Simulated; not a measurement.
# Ge4Pt4Se4, r2SCAN: a self-consistent calculation at fixed positions

Program: an electronic-structure code (development build), plane waves with its own PAW datasets. The cell is a known structure type with other elements put in, at an estimated volume, with no exact symmetry. It was generated, and needn't be a real material.

## Input

Lengths are in Å, energies in eV and positions fractional. Keys for the starting density, mixing and convergence are left out.

```yaml
crystal:
  lattice:
    - [6.06873591, -0.00611406, -0.00733568]
    - [-0.00617228, 6.24675899, 0.06576362]
    - [-0.00730806, 0.06489723, 5.85022151]
  atoms:
    - { symbol: Ge, position: [0.353825, 0.195851, 0.57972] }
    - { symbol: Ge, position: [0.575202, 0.854863, 0.163562] }
    - { symbol: Ge, position: [0.144944, 0.191566, 0.058387] }
    - { symbol: Ge, position: [0.902728, 0.902538, 0.627527] }
    - { symbol: Pt, position: [0.984762, 0.782785, 0.985084] }
    - { symbol: Pt, position: [0.96478, 0.302754, 0.485728] }
    - { symbol: Pt, position: [0.476338, 0.714934, 0.529102] }
    - { symbol: Pt, position: [0.479423, 0.292918, 0.017247] }
    - { symbol: Se, position: [0.604777, 0.382521, 0.347648] }
    - { symbol: Se, position: [0.416295, 0.654892, 0.917774] }
    - { symbol: Se, position: [0.865536, 0.28348, 0.87628] }
    - { symbol: Se, position: [0.149129, 0.631543, 0.336022] }
kpoints:
  mp_grid: { grid: [3, 3, 3], shift: [0.0, 0.0, 0.5] }
magnetization:
  spin_polarized: false
scf:
  occupations: { method: cold, width: 0.0208 }
  lower_state_search: "off"
hamiltonian:
  pseudopotentials: { kind: paw }
  xc: r2scan
basis:
  ecutwfc: 500
```

## Result

- Free energy: -89268.7413 eV per cell, -7439.0618 eV per atom (its zero depends on the PAW datasets)
- Energy extrapolated to zero smearing: -89268.7413 eV per cell
- Valence electrons: 192
- k-points at the start of the run: 14
- Spin: not polarised

Electrons near each atom are the smooth valence density's integral over a sphere (radii in Å: Ge 1.40, Pt 1.40, Se 1.40). The spheres may overlap, only waves up to 11 Å⁻¹ are summed, and the values aren't ionic charges.

| Atom | Electrons |
|---|---|
| Ge 1 | 12.92 |
| Ge 2 | 13.24 |
| Ge 3 | 13.67 |
| Ge 4 | 12.97 |
| Pt 5 | 17.10 |
| Pt 6 | 17.28 |
| Pt 7 | 17.31 |
| Pt 8 | 17.71 |
| Se 9 | 15.80 |
| Se 10 | 15.63 |
| Se 11 | 15.59 |
| Se 12 | 15.38 |

Long-wave Fourier components of the smooth valence density, as the integral over the cell of the density times exp(-iG·r), in electrons:

| h k l | d, Å | Re | Im |
|---|---|---|---|
| 0 1 0 | 6.246 | -14.3 | -6.83 |
| 1 0 0 | 6.069 | -6.55 | -5.57 |
| 0 0 1 | 5.849 | 5.60 | -5.78 |
| 1 -1 0 | 4.357 | 8.60 | 12.6 |
| 1 1 0 | 4.348 | 18.6 | -1.84 |
| 0 1 1 | 4.316 | 8.64 | 11.4 |
| 0 1 -1 | 4.224 | 3.43 | -11.4 |
| 1 0 -1 | 4.217 | 4.22 | -12.5 |
| 1 0 1 | 4.206 | -5.54 | 9.11 |
| 1 -1 -1 | 3.522 | 14.1 | -19.7 |
| 1 1 1 | 3.512 | 8.29 | 17.1 |
| 1 1 -1 | 3.468 | -2.89 | 2.50 |
| 1 -1 1 | 3.466 | 2.72 | 1.25 |
| 0 2 0 | 3.123 | -67.3 | 12.6 |

This state isn't known to be the ground state.
